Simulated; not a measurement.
# Fe2O2, PBE +U: a self-consistent calculation at fixed positions

Program: an electronic-structure code (development build), plane waves with its own PAW datasets. The cell is a known structure type with other elements put in, at an estimated volume. It was generated, and needn't be a real material.

## Input

Lengths are in Å, energies in eV and positions fractional. Keys for the starting density, mixing and convergence are left out.

```yaml
crystal:
  lattice:
    - [2.30223417, 2.30223417, 0.0]
    - [-2.30223417, 2.30223417, 0.0]
    - [0.0, 0.0, 4.60446834]
  atoms:
    - { symbol: Fe, position: [0.0, 0.0, 0.0], spin: 4.0 }
    - { symbol: Fe, position: [0.5, 0.5, 0.5], spin: 4.0 }
    - { symbol: O, position: [0.5, 0.0, 0.25] }
    - { symbol: O, position: [0.0, 0.5, 0.75] }
kpoints:
  mp_grid: { grid: [6, 6, 4], shift: [0.0, 0.0, 0.5] }
magnetization:
  spin_polarized: true
scf:
  occupations: { method: fermi_dirac }
hamiltonian:
  pseudopotentials: { kind: paw }
  xc: pbe
  hubbard:
    projectors: all-electron-ortho-atomic
    sites: [{ species: Fe, l: d, u_eff: 6.58 }]
basis:
  ecutwfc: 420
```

## Result

- Free energy: -10091.1818 eV per cell, -2522.7954 eV per atom (its zero depends on the PAW datasets)
- Energy extrapolated to zero smearing: -10091.1817 eV per cell
- Valence electrons: 44
- k-points at the start of the run: 72 (the crystal's symmetry wasn't imposed)
- Spin: collinear
- Total spin moment of the cell: about 0.0 μB

Electrons near each atom are the smooth valence density's integral over a sphere (radii in Å: Fe 1.40, O 0.95). The spheres may overlap, only waves up to 11 Å⁻¹ are summed, and the values aren't ionic charges. The spin moments are the program's own, from other spheres that don't overlap.

| Atom | Electrons | Spin moment, μB |
|---|---|---|
| Fe 1 | 15.69 | -3.30 |
| Fe 2 | 15.69 | 3.30 |
| O 3 | 5.78 | 0.00 |
| O 4 | 5.78 | 0.00 |

Long-wave Fourier components of the smooth valence density, as its integral over the cell times exp(-iG·r), in electrons:

| h k l | d, Å | Re | Im |
|---|---|---|---|
| 0 1 1 | 2.658 | 21.1 | -8.37 |
| 0 1 -1 | 2.658 | 21.1 | 8.37 |
| 1 0 1 | 2.658 | 21.1 | 8.37 |
| 1 0 -1 | 2.658 | 21.1 | -8.37 |
| 0 0 2 | 2.302 | 11.8 | 0.00 |
| 1 1 0 | 2.302 | 12.0 | 0.00 |
| 1 -1 0 | 2.302 | 12.0 | 0.00 |
| 1 1 1 | 2.059 | 0.21 | 0.00 |
| 1 1 -1 | 2.059 | 0.21 | 0.00 |
| 1 -1 1 | 2.059 | -0.21 | 0.00 |
| 1 -1 -1 | 2.059 | -0.21 | 0.00 |
| 0 2 0 | 1.628 | 17.9 | 0.00 |
| 1 1 2 | 1.628 | 17.6 | 0.00 |
| 1 1 -2 | 1.628 | 17.6 | 0.00 |

This state isn't known to be the ground state.
